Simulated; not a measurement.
# Rb2F8Au2, PBE: a self-consistent calculation at fixed positions

Program: an electronic-structure code (development build), plane waves with its own PAW datasets. The cell is strained, with displaced atoms. It was generated, and needn't be a real material.

## Input

Lengths are in Å, energies in eV and positions fractional. Keys for the starting density, mixing and convergence are left out.

```yaml
crystal:
  lattice:
    - [0.010366, 6.351112, -0.055139]
    - [6.310413, 0.010366, 0.024426]
    - [3.136971, 3.233603, -6.057236]
  atoms:
    - { symbol: Rb, position: [0.215222, 0.238233, 0.502427] }
    - { symbol: Rb, position: [0.780261, 0.744337, 0.510249] }
    - { symbol: F, position: [0.782482, 0.283693, 0.742909] }
    - { symbol: F, position: [0.26118, 0.480361, 0.762954] }
    - { symbol: F, position: [0.499302, 0.945155, 0.75276] }
    - { symbol: F, position: [0.006505, 0.776488, 0.762603] }
    - { symbol: F, position: [0.734015, 0.531909, 0.250807] }
    - { symbol: F, position: [0.246448, 0.732812, 0.240099] }
    - { symbol: F, position: [0.035384, 0.255145, 0.208754] }
    - { symbol: F, position: [0.515446, 0.048613, 0.234738] }
    - { symbol: Au, position: [0.548022, 0.035984, 0.973776] }
    - { symbol: Au, position: [0.999057, 0.493981, 0.015557] }
kpoints:
  mp_grid: { grid: [3, 3, 3], shift: [0.5, 0.0, 0.0] }
magnetization:
  spin_polarized: false
scf:
  occupations: { method: fermi_dirac }
  lower_state_search: "off"
hamiltonian:
  pseudopotentials: { kind: paw }
  xc: pbe
basis:
  ecutwfc: 420
```

## Result

- Free energy: -39297.2687 eV per cell, -3274.7724 eV per atom (its zero depends on the PAW datasets)
- Energy extrapolated to zero smearing: -39297.2681 eV per cell
- Valence electrons: 112
- k-points at the start of the run: 14
- Spin: not polarised

Electrons near each atom are the smooth valence density's integral over a sphere (radii in Å: Rb 1.40, F 0.96, Au 1.40). The spheres may overlap, only waves up to 11 Å⁻¹ are summed, and the values aren't ionic charges.

| Atom | Electrons |
|---|---|
| Rb 1 | 7.47 |
| Rb 2 | 7.47 |
| F 3 | 6.79 |
| F 4 | 6.67 |
| F 5 | 6.61 |
| F 6 | 6.69 |
| F 7 | 6.68 |
| F 8 | 6.60 |
| F 9 | 6.89 |
| F 10 | 6.67 |
| Au 11 | 18.14 |
| Au 12 | 18.69 |

Long-wave Fourier components of the smooth valence density, as its integral over the cell times exp(-iG·r), in electrons:

| h k l | d, Å | Re | Im |
|---|---|---|---|
| 0 0 1 | 6.041 | 21.9 | 1.87 |
| 1 0 1 | 5.662 | -2.04 | 0.91 |
| 0 1 0 | 5.611 | -1.88 | -3.22 |
| 1 0 0 | 5.581 | 3.70 | 3.52 |
| 0 1 1 | 5.575 | -2.30 | -0.15 |
| 1 1 1 | 4.484 | -34.3 | 8.59 |
| 1 -1 0 | 4.469 | -37.2 | 2.44 |
| 1 -1 1 | 3.623 | -39.2 | 2.06 |
| 1 1 2 | 3.612 | -39.4 | 5.83 |
| 1 1 0 | 3.589 | -35.2 | 4.20 |
| 1 -1 -1 | 3.562 | -33.4 | 4.46 |
| 1 0 2 | 3.428 | 2.90 | -3.20 |
| 0 1 -1 | 3.407 | 1.16 | -7.66 |
| 0 1 2 | 3.383 | -1.56 | 0.40 |

This state isn't known to be the ground state.
